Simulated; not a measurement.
# B12Mg12Ba6, RPBE: a self-consistent calculation at fixed positions

Program: an electronic-structure code (development build), plane waves with its own PAW datasets. The cell is a slab in vacuum. It was generated, and needn't be a real material.

## Input

Lengths are in Å, energies in eV and positions fractional. Keys for the starting density, mixing and convergence are left out.

```yaml
crystal:
  lattice:
    - [4.330557, 0.0, 0.0]
    - [-0.170356, 4.321306, 0.0]
    - [0.0, 0.0, 41.984857]
  atoms:
    - { symbol: B, position: [0.960015, 0.536458, 0.016262] }
    - { symbol: B, position: [0.9663, 0.569004, 0.266772] }
    - { symbol: B, position: [0.873745, 0.659201, 0.528471] }
    - { symbol: B, position: [0.532266, 0.03643, 0.076448] }
    - { symbol: B, position: [0.476946, 0.00297, 0.341167] }
    - { symbol: B, position: [0.403567, 0.050269, 0.599609] }
    - { symbol: Mg, position: [0.016872, 0.960158, 0.051893] }
    - { symbol: Mg, position: [0.905051, 0.026925, 0.310134] }
    - { symbol: Mg, position: [0.889901, 0.097798, 0.565562] }
    - { symbol: Mg, position: [0.416054, 0.537963, 0.047441] }
    - { symbol: Mg, position: [0.342997, 0.523176, 0.311383] }
    - { symbol: Mg, position: [0.429852, 0.693224, 0.570291] }
    - { symbol: Mg, position: [0.911468, 0.560137, 0.208133] }
    - { symbol: Mg, position: [0.867386, 0.568881, 0.469512] }
    - { symbol: Mg, position: [0.889627, 0.609759, 0.729177] }
    - { symbol: Mg, position: [0.510507, 0.997365, 0.156918] }
    - { symbol: Mg, position: [0.475077, 0.045621, 0.407188] }
    - { symbol: Mg, position: [0.401506, 0.165343, 0.65646] }
    - { symbol: Ba, position: [0.017023, 0.536687, 0.114053] }
    - { symbol: Ba, position: [0.934473, 0.596723, 0.369506] }
    - { symbol: Ba, position: [0.840994, 0.599252, 0.638034] }
    - { symbol: Ba, position: [0.452296, 0.053328, 0.248002] }
    - { symbol: Ba, position: [0.464285, 0.062959, 0.492178] }
    - { symbol: Ba, position: [0.439606, 0.178669, 0.766579] }
    - { symbol: B, position: [0.009078, 0.976389, 0.174426] }
    - { symbol: B, position: [0.968295, 0.097304, 0.436302] }
    - { symbol: B, position: [0.865363, 0.141933, 0.691853] }
    - { symbol: B, position: [0.48995, 0.564207, 0.174033] }
    - { symbol: B, position: [0.53104, 0.637176, 0.433325] }
    - { symbol: B, position: [0.41035, 0.625169, 0.704651] }
kpoints:
  mp_grid: { grid: [4, 4, 1], shift: [0.0, 0.5, 0.0] }
magnetization:
  spin_polarized: false
scf:
  occupations: { method: fermi_dirac }
  lower_state_search: "off"
hamiltonian:
  pseudopotentials: { kind: paw }
  xc: rpbe
basis:
  ecutwfc: 420
```

## Result

- Free energy: -60732.3585 eV per cell, -2024.4120 eV per atom (its zero depends on the PAW datasets)
- Energy extrapolated to zero smearing: -60731.9642 eV per cell
- Valence electrons: 216
- k-points at the start of the run: 8
- Spin: not polarised

Electrons near each atom are the smooth valence density's integral over a sphere (radii in Å: B 1.15, Mg 1.40, Ba 1.40). The spheres may overlap, only waves up to 11 Å⁻¹ are summed, and the values aren't ionic charges.

| Atom | Electrons |
|---|---|
| B 1 | 2.18 |
| B 2 | 2.34 |
| B 3 | 2.32 |
| B 4 | 2.36 |
| B 5 | 2.43 |
| B 6 | 2.50 |
| Mg 7 | 9.13 |
| Mg 8 | 9.09 |
| Mg 9 | 8.97 |
| Mg 10 | 9.08 |
| Mg 11 | 9.05 |
| Mg 12 | 9.21 |
| Mg 13 | 9.05 |
| Mg 14 | 9.20 |
| Mg 15 | 9.04 |
| Mg 16 | 9.33 |
| Mg 17 | 9.14 |
| Mg 18 | 9.03 |
| Ba 19 | 7.41 |
| Ba 20 | 7.46 |
| Ba 21 | 7.48 |
| Ba 22 | 7.43 |
| Ba 23 | 7.46 |
| Ba 24 | 7.38 |
| B 25 | 2.37 |
| B 26 | 2.28 |
| B 27 | 2.22 |
| B 28 | 2.41 |
| B 29 | 2.42 |
| B 30 | 2.23 |

Long-wave Fourier components of the smooth valence density, as its integral over the cell times exp(-iG·r), in electrons:

| h k l | d, Å | Re | Im |
|---|---|---|---|
| 0 0 1 | 41.985 | -44.3 | -37.2 |
| 0 0 2 | 20.992 | -8.30 | -40.2 |
| 0 0 3 | 13.995 | 14.3 | -20.9 |
| 0 0 4 | 10.496 | 5.71 | -12.1 |
| 0 0 5 | 8.397 | -3.33 | -3.65 |
| 0 0 6 | 6.997 | -5.52 | -9.71 |
| 0 0 7 | 5.998 | 2.02 | -32.7 |
| 0 0 8 | 5.248 | -23.1 | -10.8 |
| 0 0 9 | 4.665 | -2.51 | 2.01 |
| 1 0 0 | 4.327 | -5.11 | 8.60 |
| 0 1 0 | 4.321 | 2.50 | 11.5 |
| 1 0 1 | 4.304 | 5.48 | -15.9 |
| 1 0 -1 | 4.304 | 9.08 | -7.40 |
| 0 1 1 | 4.299 | 1.81 | -2.55 |

This state isn't known to be the ground state.
